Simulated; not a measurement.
# Cr2S2, a composed functional: a self-consistent calculation at fixed positions

Program: an electronic-structure code (development build), plane waves with its own PAW datasets. The cell is a known structure type with other elements put in, then strained and with its atoms displaced. It was generated, and needn't be a real material.

## Input

Lengths are in Å, energies in eV and positions fractional. Keys for the starting density, mixing and convergence are left out.

```yaml
crystal:
  lattice:
    - [3.424526, -0.004174, 0.010433]
    - [-1.715878, 2.969313, 0.003847]
    - [0.015967, 0.016016, 5.243598]
  atoms:
    - { symbol: Cr, position: [0.00991, 0.009971, 0.053677] }
    - { symbol: Cr, position: [0.983514, 0.031942, 0.491559] }
    - { symbol: S, position: [0.287492, 0.640849, 0.253369] }
    - { symbol: S, position: [0.653265, 0.388733, 0.773748] }
kpoints:
  mp_grid: { grid: [6, 6, 4], shift: [0.5, 0.5, 0.0] }
magnetization:
  spin_polarized: false
scf:
  occupations: { method: fermi_dirac }
  lower_state_search: "off"
hamiltonian:
  pseudopotentials: { kind: paw }
  xc: { exchange: rpw86, correlation: lyp }
basis:
  ecutwfc: 420
```

## Result

- Free energy: -8637.7523 eV per cell, -2159.4381 eV per atom (its zero depends on the PAW datasets)
- Energy extrapolated to zero smearing: -8637.6582 eV per cell
- Valence electrons: 40
- k-points at the start of the run: 72
- Spin: not polarised

Electrons near each atom are the smooth valence density's integral over a sphere (radii in Å: Cr 1.40, S 1.32). The spheres may overlap, only waves up to 11 Å⁻¹ are summed, and the values aren't ionic charges.

| Atom | Electrons |
|---|---|
| Cr 1 | 14.14 |
| Cr 2 | 13.86 |
| S 3 | 6.02 |
| S 4 | 5.64 |

Long-wave Fourier components of the smooth valence density, as the integral over the cell of the density times exp(-iG·r), in electrons:

| h k l | d, Å | Re | Im |
|---|---|---|---|
| 0 0 1 | 5.244 | -0.07 | -4.72 |
| 1 -1 0 | 2.969 | 16.6 | 2.29 |
| 0 1 0 | 2.967 | 14.9 | -2.13 |
| 1 0 0 | 2.963 | 16.6 | -0.04 |
| 0 0 2 | 2.622 | 11.1 | -3.77 |
| 0 1 1 | 2.589 | 2.03 | -2.59 |
| 1 0 1 | 2.589 | -4.32 | -5.13 |
| 1 -1 1 | 2.586 | 3.64 | -5.19 |
| 1 -1 -1 | 2.581 | -3.78 | -0.60 |
| 0 1 -1 | 2.576 | -3.01 | 4.54 |
| 1 0 -1 | 2.570 | 3.07 | 2.88 |
| 1 0 2 | 1.972 | 11.6 | -3.04 |
| 0 1 2 | 1.971 | 12.5 | -5.32 |
| 1 -1 2 | 1.967 | 11.8 | -1.37 |

This state isn't known to be the ground state. Spin polarisation was switched off, and a magnetic state may lie much lower.
